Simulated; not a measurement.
# SbAu4, a composed functional: a self-consistent calculation at fixed positions

Program: an electronic-structure code (development build), plane waves with its own PAW datasets. The system is an isolated atom, molecule or cluster in a periodic box.

## Input

Lengths are in Å, energies in eV and positions fractional. Keys for the starting density, mixing and convergence are left out.

```yaml
crystal:
  lattice:
    - [14.020492, 0.0, 0.0]
    - [0.0, 13.740598, 0.0]
    - [0.0, 0.0, 14.225982]
  atoms:
    - { symbol: Sb, position: [0.471235992, 0.55422188, 0.481897489] }
    - { symbol: Au, position: [0.345084965, 0.636419377, 0.340100323] }
    - { symbol: Au, position: [0.400863308, 0.59694063, 0.659899677] }
    - { symbol: Au, position: [0.490629274, 0.352114285, 0.448192211] }
    - { symbol: Au, position: [0.654915035, 0.647885715, 0.456714935] }
kpoints:
  mp_grid: { grid: [1, 1, 1], shift: [0, 0, 0] }
magnetization:
  spin_polarized: true
scf:
  occupations: { method: gaussian, width: 0.0733 }
hamiltonian:
  pseudopotentials: { kind: paw }
  xc: { preset: r2scan0, exx: 0.159 }
basis:
  ecutwfc: 500
```

## Result

- Free energy: -59137.0615 eV per cell, -11827.4123 eV per atom (its zero depends on the PAW datasets)
- Valence electrons: 91
- k-points at the start of the run: 1
- Spin: collinear
- Total spin moment of the cell: about -1.0 μB

Electrons near each atom are the smooth valence density's integral over a sphere (radii in Å: Sb 1.40, Au 1.40). The spheres may overlap, only waves up to 11 Å⁻¹ are summed, and the values aren't ionic charges. The spin moments are the program's own, from other spheres that don't overlap.

| Atom | Electrons | Spin moment, μB |
|---|---|---|
| Sb 1 | 12.79 | 0.03 |
| Au 2 | 17.65 | -0.12 |
| Au 3 | 17.68 | -0.09 |
| Au 4 | 17.67 | -0.11 |
| Au 5 | 17.65 | -0.11 |

Long-wave Fourier components of the smooth valence density, as its integral over the cell times exp(-iG·r), in electrons:

| h k l | d, Å | Re | Im |
|---|---|---|---|
| 0 0 1 | 14.226 | -69.9 | -12.6 |
| 1 0 0 | 14.021 | -68.8 | -14.5 |
| 0 1 0 | 13.741 | -63.2 | 29.4 |
| 1 0 1 | 9.986 | 53.8 | 9.18 |
| 1 0 -1 | 9.986 | 54.5 | -3.43 |
| 0 1 1 | 9.883 | 50.9 | -12.4 |
| 0 1 -1 | 9.883 | 45.7 | -23.2 |
| 1 1 0 | 9.813 | 54.0 | -1.98 |
| 1 -1 0 | 9.813 | 43.4 | 27.0 |
| 1 1 1 | 8.078 | -34.6 | 0.06 |
| 1 1 -1 | 8.078 | -37.5 | 6.15 |
| 1 -1 1 | 8.078 | -43.6 | -12.4 |
| 1 -1 -1 | 8.078 | -36.9 | -10.4 |
| 0 0 2 | 7.113 | 26.9 | 22.4 |

This state isn't known to be the ground state.
